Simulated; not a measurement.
# FeCl4, r2SCAN: a self-consistent calculation at fixed positions

Program: an electronic-structure code (development build), plane waves with its own PAW datasets. The system is an isolated atom, molecule or cluster in a periodic box.

## Input

Lengths are in Å, energies in eV and positions fractional. Keys for the starting density, mixing and convergence are left out.

```yaml
crystal:
  lattice:
    - [9.313422, 0.0, 0.0]
    - [0.0, 11.264104, 0.0]
    - [0.0, 0.0, 10.882244]
  atoms:
    - { symbol: Fe, position: [0.497071647, 0.499366779, 0.499646932] }
    - { symbol: Cl, position: [0.583908844, 0.664293676, 0.590428372] }
    - { symbol: Cl, position: [0.59398051, 0.396154893, 0.652513668] }
    - { symbol: Cl, position: [0.414501521, 0.335706324, 0.413832193] }
    - { symbol: Cl, position: [0.40601949, 0.608392114, 0.347486332] }
kpoints:
  mp_grid: { grid: [1, 1, 1], shift: [0.0, 0.0, 0.0] }
magnetization:
  spin_polarized: false
scf:
  occupations: { method: fermi_dirac }
  lower_state_search: "off"
hamiltonian:
  pseudopotentials: { kind: paw }
  xc: r2scan
basis:
  ecutwfc: 500
```

## Result

- Free energy: -8820.2040 eV per cell, -1764.0408 eV per atom (its zero depends on the PAW datasets)
- Energy extrapolated to zero smearing: -8820.0298 eV per cell
- Valence electrons: 44
- k-points at the start of the run: 1
- Spin: not polarised

Electrons near each atom are the smooth valence density's integral over a sphere (radii in Å: Fe 1.40, Cl 1.28). The spheres may overlap, only waves up to 11 Å⁻¹ are summed, and the values aren't ionic charges.

| Atom | Electrons |
|---|---|
| Fe 1 | 15.58 |
| Cl 2 | 6.09 |
| Cl 3 | 6.10 |
| Cl 4 | 6.11 |
| Cl 5 | 6.10 |

Long-wave Fourier components of the smooth valence density, as its integral over the cell times exp(-iG·r), in electrons:

| h k l | d, Å | Re | Im |
|---|---|---|---|
| 0 1 0 | 11.264 | -32.7 | 0.10 |
| 0 0 1 | 10.882 | -34.3 | 0.12 |
| 1 0 0 | 9.313 | -37.3 | -0.33 |
| 0 1 1 | 7.826 | 26.8 | -0.08 |
| 0 1 -1 | 7.826 | 25.4 | 0.18 |
| 1 1 0 | 7.178 | 27.1 | 0.14 |
| 1 -1 0 | 7.178 | 29.4 | 0.33 |
| 1 0 1 | 7.076 | 20.7 | 0.24 |
| 1 0 -1 | 7.076 | 38.6 | 0.46 |
| 1 1 1 | 5.992 | -15.6 | -0.29 |
| 1 1 -1 | 5.992 | -26.6 | -0.31 |
| 1 -1 1 | 5.992 | -18.8 | -0.04 |
| 1 -1 -1 | 5.992 | -31.4 | -0.45 |
| 0 2 0 | 5.632 | 11.4 | 0.03 |

This state isn't known to be the ground state.
